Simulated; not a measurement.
# La4Se3O4, r2SCAN: a self-consistent calculation at fixed positions

Program: an electronic-structure code (development build), plane waves with its own PAW datasets. The cell is a known structure type with other elements put in, then strained and with its atoms displaced. It was generated, and needn't be a real material.

## Input

Lengths are in Å, energies in eV and positions fractional. Keys for the starting density, mixing and convergence are left out.

```yaml
crystal:
  lattice:
    - [-8.720866, -0.118888, -0.209713]
    - [-0.05653, -4.173002, -0.034547]
    - [0.187985, 2.141836, 6.741417]
  atoms:
    - { symbol: La, position: [0.005822, 0.985268, 0.003074] }
    - { symbol: La, position: [0.501094, 0.021304, 0.040568] }
    - { symbol: La, position: [0.769398, 0.702622, 0.375289] }
    - { symbol: La, position: [0.237452, 0.718853, 0.374279] }
    - { symbol: Se, position: [0.650571, 0.351379, 0.71891] }
    - { symbol: Se, position: [0.358014, 0.347902, 0.722571] }
    - { symbol: Se, position: [0.988831, 0.313554, 0.62089] }
    - { symbol: O, position: [0.756646, 0.082102, 0.176826] }
    - { symbol: O, position: [0.243273, 0.092522, 0.171943] }
    - { symbol: O, position: [0.011894, 0.587089, 0.17307] }
    - { symbol: O, position: [0.500272, 0.628976, 0.230143] }
kpoints:
  mp_grid: { grid: [2, 5, 3], shift: [0.0, 0.0, 0.5] }
magnetization:
  spin_polarized: false
scf:
  occupations: { method: fermi_dirac }
  lower_state_search: "off"
hamiltonian:
  pseudopotentials: { kind: paw }
  xc: r2scan
basis:
  ecutwfc: 500
```

## Result

- Free energy: -43790.9146 eV per cell, -3980.9922 eV per atom (its zero depends on the PAW datasets)
- Energy extrapolated to zero smearing: -43790.9145 eV per cell
- Valence electrons: 116
- k-points at the start of the run: 16
- Spin: not polarised

Electrons near each atom are the smooth valence density's integral over a sphere (radii in Å: La 1.40, Se 1.40, O 0.95). The spheres may overlap, only waves up to 11 Å⁻¹ are summed, and the values aren't ionic charges.

| Atom | Electrons |
|---|---|
| La 1 | 8.21 |
| La 2 | 8.19 |
| La 3 | 8.13 |
| La 4 | 8.15 |
| Se 5 | 14.98 |
| Se 6 | 15.03 |
| Se 7 | 15.08 |
| O 8 | 5.69 |
| O 9 | 5.70 |
| O 10 | 5.73 |
| O 11 | 5.67 |

Long-wave Fourier components of the smooth valence density, as the integral over the cell of the density times exp(-iG·r), in electrons:

| h k l | d, Å | Re | Im |
|---|---|---|---|
| 1 0 0 | 8.711 | -0.89 | 0.83 |
| 0 0 1 | 6.718 | -2.57 | 3.34 |
| 1 0 -1 | 5.446 | -4.47 | 4.53 |
| 1 0 1 | 5.202 | -7.19 | -7.76 |
| 2 0 0 | 4.356 | 6.42 | 1.40 |
| 0 1 -1 | 4.002 | -16.2 | 21.4 |
| 0 1 0 | 3.966 | -10.2 | -20.2 |
| 2 0 -1 | 3.736 | 10.9 | -9.88 |
| 1 1 -1 | 3.692 | 3.76 | 0.66 |
| 1 1 0 | 3.625 | 4.21 | 0.71 |
| 1 -1 0 | 3.595 | 2.08 | -2.46 |
| 1 -1 1 | 3.583 | 7.10 | -0.31 |
| 2 0 1 | 3.578 | 6.16 | 5.11 |
| 0 0 2 | 3.359 | -25.4 | -26.3 |

This state isn't known to be the ground state.
